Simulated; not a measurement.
# WO2, r2SCAN: a self-consistent calculation at fixed positions

Program: an electronic-structure code (development build), plane waves with its own PAW datasets. The cell is a known structure type with other elements put in, at an estimated volume. It was generated, and needn't be a real material.

## Input

Lengths are in Å, energies in eV and positions fractional. Keys for the starting density, mixing and convergence are left out.

```yaml
crystal:
  lattice:
    - [0.0, 2.49249147, 2.49249147]
    - [2.49249147, 0.0, 2.49249147]
    - [2.49249147, 2.49249147, 0.0]
  atoms:
    - { symbol: W, position: [0.0, 0.0, 0.0] }
    - { symbol: O, position: [0.25, 0.25, 0.25] }
    - { symbol: O, position: [0.75, 0.75, 0.75] }
kpoints:
  mp_grid: { grid: [6, 6, 6], shift: [0.0, 0.0, 0.0] }
magnetization:
  spin_polarized: false
scf:
  occupations: { method: gaussian, width: 0.2711 }
  lower_state_search: "off"
hamiltonian:
  pseudopotentials: { kind: paw }
  xc: r2scan
basis:
  ecutwfc: 500
```

## Result

- Free energy: -11533.8685 eV per cell, -3844.6228 eV per atom (its zero depends on the PAW datasets)
- Energy extrapolated to zero smearing: -11533.7847 eV per cell
- Valence electrons: 26
- k-points at the start of the run: 16
- Spin: not polarised

Electrons near each atom are the smooth valence density's integral over a sphere (radii in Å: W 1.40, O 0.95). The spheres may overlap, only waves up to 11 Å⁻¹ are summed, and the values aren't ionic charges.

| Atom | Electrons |
|---|---|
| W 1 | 12.45 |
| O 2 | 5.80 |
| O 3 | 5.80 |

Long-wave Fourier components of the smooth valence density, as the integral over the cell of the density times exp(-iG·r), in electrons:

| h k l | d, Å | Re | Im |
|---|---|---|---|
| 0 0 1 | 2.878 | 6.91 | 0.00 |
| 0 1 0 | 2.878 | 6.91 | 0.00 |
| 1 0 0 | 2.878 | 6.91 | 0.00 |
| 1 1 1 | 2.878 | 6.91 | 0.00 |
| 0 1 1 | 2.493 | -2.03 | 0.00 |
| 1 0 1 | 2.493 | -2.03 | 0.00 |
| 1 1 0 | 2.493 | -2.03 | 0.00 |
| 0 1 -1 | 1.762 | 7.98 | 0.00 |
| 1 0 -1 | 1.762 | 7.98 | 0.00 |
| 1 1 2 | 1.762 | 7.98 | 0.00 |
| 1 -1 0 | 1.762 | 7.98 | 0.00 |
| 1 2 1 | 1.762 | 7.98 | 0.00 |
| 2 1 1 | 1.762 | 7.98 | 0.00 |
| 0 1 2 | 1.503 | 1.87 | 0.00 |

This state isn't known to be the ground state.
